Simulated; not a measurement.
# Ge2Cr4O8, PBE +U: a self-consistent calculation at fixed positions

Program: an electronic-structure code (development build), plane waves with its own PAW datasets. The cell is a known structure type with other elements put in, at an estimated volume. It was generated, and needn't be a real material.

## Input

Lengths are in Å, energies in eV and positions fractional. Keys for the starting density, mixing and convergence are left out.

```yaml
crystal:
  lattice:
    - [0.0, 5.55683384, 0.0]
    - [4.85618962, -2.77841692, 0.0]
    - [0.0, 0.0, -4.70639678]
  atoms:
    - { symbol: Ge, position: [0.333, 0.666, 0.1013] }
    - { symbol: Ge, position: [0.667, 0.334, 0.8987] }
    - { symbol: Cr, position: [0.0, 0.0, 0.0], spin: 3.0 }
    - { symbol: Cr, position: [0.5, 0.0, 0.5], spin: -3.0 }
    - { symbol: Cr, position: [0.5, 0.5, 0.5], spin: 3.0 }
    - { symbol: Cr, position: [0.0, 0.5, 0.5], spin: -3.0 }
    - { symbol: O, position: [0.8194, 0.6388, 0.778] }
    - { symbol: O, position: [0.1806, 0.3612, 0.222] }
    - { symbol: O, position: [0.3341, 0.6682, 0.7647] }
    - { symbol: O, position: [0.6659, 0.3318, 0.2353] }
    - { symbol: O, position: [0.3611, 0.1816, 0.7747] }
    - { symbol: O, position: [0.1795, 0.8184, 0.2253] }
    - { symbol: O, position: [0.6389, 0.8184, 0.2253] }
    - { symbol: O, position: [0.8205, 0.1816, 0.7747] }
kpoints:
  mp_grid: { grid: [4, 4, 4], shift: [0.0, 0.0, 0.5] }
magnetization:
  spin_polarized: true
scf:
  occupations: { method: fermi_dirac }
hamiltonian:
  pseudopotentials: { kind: paw }
  xc: pbe
  hubbard:
    projectors: all-electron-ortho-atomic
    sites: [{ species: Cr, l: d, u_eff: 6.85 }]
basis:
  ecutwfc: 420
```

## Result

- Free energy: -26617.8034 eV per cell, -1901.2717 eV per atom (its zero depends on the PAW datasets)
- Energy extrapolated to zero smearing: -26617.8034 eV per cell
- Valence electrons: 132
- k-points at the start of the run: 32
- Spin: collinear
- Total spin moment of the cell: about 0.0 μB

Electrons near each atom are the smooth valence density's integral over a sphere (radii in Å: Ge 1.40, Cr 1.40, O 0.95). The spheres may overlap, only waves up to 11 Å⁻¹ are summed, and the values aren't ionic charges. The spin moments are the program's own, from other spheres that don't overlap.

| Atom | Electrons | Spin moment, μB |
|---|---|---|
| Ge 1 | 18.08 | 0.00 |
| Ge 2 | 18.08 | 0.00 |
| Cr 3 | 13.75 | 3.14 |
| Cr 4 | 14.20 | -3.08 |
| Cr 5 | 14.21 | 3.08 |
| Cr 6 | 14.21 | -3.08 |
| O 7 | 6.08 | -0.02 |
| O 8 | 6.08 | -0.02 |
| O 9 | 6.09 | -0.02 |
| O 10 | 6.09 | -0.02 |
| O 11 | 6.08 | -0.01 |
| O 12 | 6.08 | 0.01 |
| O 13 | 6.08 | -0.01 |
| O 14 | 6.08 | 0.01 |

Long-wave Fourier components of the smooth valence density, as its integral over the cell times exp(-iG·r), in electrons:

| h k l | d, Å | Re | Im |
|---|---|---|---|
| 0 1 0 | 4.856 | -15.1 | 0.00 |
| 1 0 0 | 4.823 | -14.9 | 0.00 |
| 1 -1 0 | 4.823 | -14.8 | 0.00 |
| 0 0 1 | 4.706 | 1.61 | 0.00 |
| 0 1 1 | 3.380 | 23.7 | 0.00 |
| 0 1 -1 | 3.380 | -0.36 | 0.00 |
| 1 0 1 | 3.369 | -0.02 | 0.00 |
| 1 0 -1 | 3.369 | 23.9 | 0.00 |
| 1 -1 1 | 3.369 | 24.0 | 0.00 |
| 1 -1 -1 | 3.369 | -0.06 | 0.00 |
| 1 1 0 | 2.797 | 19.0 | 0.00 |
| 1 -2 0 | 2.797 | 19.1 | 0.00 |
| 2 -1 0 | 2.778 | 19.0 | 0.00 |
| 0 2 0 | 2.428 | 8.53 | 0.00 |

This state isn't known to be the ground state.
